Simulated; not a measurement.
# Ta6Se2, r2SCAN: a self-consistent calculation at fixed positions

Program: an electronic-structure code (development build), plane waves with its own PAW datasets. The cell is a known structure type with other elements put in, at an estimated volume. It was generated, and needn't be a real material.

## Input

Lengths are in Å, energies in eV and positions fractional. Keys for the starting density, mixing and convergence are left out.

```yaml
crystal:
  lattice:
    - [5.224732, 0.0, 0.0]
    - [0.0, 5.224732, 0.0]
    - [0.0, 0.0, 5.224732]
  atoms:
    - { symbol: Ta, position: [0.25, 0.0, 0.5] }
    - { symbol: Ta, position: [0.5, 0.75, 0.0] }
    - { symbol: Ta, position: [0.75, 0.0, 0.5] }
    - { symbol: Ta, position: [0.5, 0.25, 0.0] }
    - { symbol: Ta, position: [0.0, 0.5, 0.75] }
    - { symbol: Ta, position: [0.0, 0.5, 0.25] }
    - { symbol: Se, position: [0.0, 0.0, 0.0] }
    - { symbol: Se, position: [0.5, 0.5, 0.5] }
kpoints:
  mp_grid: { grid: [4, 4, 4], shift: [0.0, 0.0, 0.0] }
magnetization:
  spin_polarized: false
scf:
  occupations: { method: tetrahedron }
  lower_state_search: "off"
hamiltonian:
  pseudopotentials: { kind: paw }
  xc: r2scan
basis:
  ecutwfc: 500
```

## Result

- Free energy: -70621.8166 eV per cell, -8827.7271 eV per atom (its zero depends on the PAW datasets)
- Valence electrons: 110
- k-points at the start of the run: 10
- Spin: not polarised

Electrons near each atom are the smooth valence density's integral over a sphere (radii in Å: Ta 1.40, Se 1.40). The spheres may overlap, only waves up to 11 Å⁻¹ are summed, and the values aren't ionic charges.

| Atom | Electrons |
|---|---|
| Ta 1 | 11.30 |
| Ta 2 | 11.30 |
| Ta 3 | 11.30 |
| Ta 4 | 11.30 |
| Ta 5 | 11.30 |
| Ta 6 | 11.30 |
| Se 7 | 15.18 |
| Se 8 | 15.18 |

Long-wave Fourier components of the smooth valence density, as its integral over the cell times exp(-iG·r), in electrons:

| h k l | d, Å | Re | Im |
|---|---|---|---|
| 0 1 1 | 3.694 | 7.89 | 0.00 |
| 0 1 -1 | 3.694 | 7.89 | 0.00 |
| 1 0 1 | 3.694 | 7.89 | 0.00 |
| 1 0 -1 | 3.694 | 7.89 | 0.00 |
| 1 1 0 | 3.694 | 7.89 | 0.00 |
| 1 -1 0 | 3.694 | 7.89 | 0.00 |
| 0 0 2 | 2.612 | 30.9 | 0.00 |
| 0 2 0 | 2.612 | 30.9 | 0.00 |
| 2 0 0 | 2.612 | 30.9 | 0.00 |
| 0 1 2 | 2.337 | 18.2 | 0.00 |
| 0 1 -2 | 2.337 | 18.2 | 0.00 |
| 0 2 1 | 2.337 | -18.2 | 0.00 |
| 0 2 -1 | 2.337 | -18.2 | 0.00 |
| 1 0 2 | 2.337 | -18.2 | 0.00 |

This state isn't known to be the ground state.
